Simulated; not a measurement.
# Th, a composed functional: a self-consistent calculation at fixed positions

Program: an electronic-structure code (development build), plane waves with its own PAW datasets. The system is an isolated atom, molecule or cluster in a periodic box.

## Input

Lengths are in Å, energies in eV and positions fractional. Keys for the starting density, mixing and convergence are left out.

```yaml
crystal:
  lattice:
    - [9.616874, 0.0, 0.0]
    - [0.0, 9.616874, 0.0]
    - [0.0, 0.0, 9.616874]
  atoms:
    - { symbol: Th, position: [0.5, 0.5, 0.5], spin: 2.0 }
kpoints:
  mp_grid: { grid: [1, 1, 1], shift: [0.0, 0.0, 0.0] }
magnetization:
  spin_polarized: true
scf:
  occupations: { method: gaussian, width: 0.0197 }
hamiltonian:
  pseudopotentials: { kind: paw }
  xc: { exchange: r2scan, correlation: pbesol }
basis:
  ecutwfc: 500
```

## Result

- Free energy: -13254.3250 eV per cell, -13254.3250 eV per atom (its zero depends on the PAW datasets)
- Energy extrapolated to zero smearing: -13254.3250 eV per cell
- Valence electrons: 12
- k-points at the start of the run: 1 (the crystal's symmetry wasn't imposed)
- Spin: collinear
- Total spin moment of the cell: about 4.0 μB

Electrons near each atom are the smooth valence density's integral over a sphere (radii in Å: Th 1.40). The spheres may overlap, only waves up to 11 Å⁻¹ are summed, and the values aren't ionic charges. The spin moments are the program's own, from other spheres that don't overlap.

| Atom | Electrons | Spin moment, μB |
|---|---|---|
| Th 1 | 8.52 | 3.97 |

Long-wave Fourier components of the smooth valence density, as its integral over the cell times exp(-iG·r), in electrons:

| h k l | d, Å | Re | Im |
|---|---|---|---|
| 0 0 1 | 9.617 | -10.5 | 0.01 |
| 0 1 0 | 9.617 | -10.5 | 0.00 |
| 1 0 0 | 9.617 | -10.5 | 0.00 |
| 0 1 1 | 6.800 | 9.24 | -0.01 |
| 0 1 -1 | 6.800 | 9.22 | 0.01 |
| 1 0 1 | 6.800 | 9.21 | 0.01 |
| 1 0 -1 | 6.800 | 9.25 | 0.00 |
| 1 1 0 | 6.800 | 9.24 | -0.01 |
| 1 -1 0 | 6.800 | 9.22 | -0.01 |
| 1 1 1 | 5.552 | -8.14 | -0.03 |
| 1 1 -1 | 5.552 | -8.15 | 0.02 |
| 1 -1 1 | 5.552 | -8.23 | 0.02 |
| 1 -1 -1 | 5.552 | -8.15 | -0.02 |
| 0 0 2 | 4.808 | 7.37 | -0.02 |

This state isn't known to be the ground state.
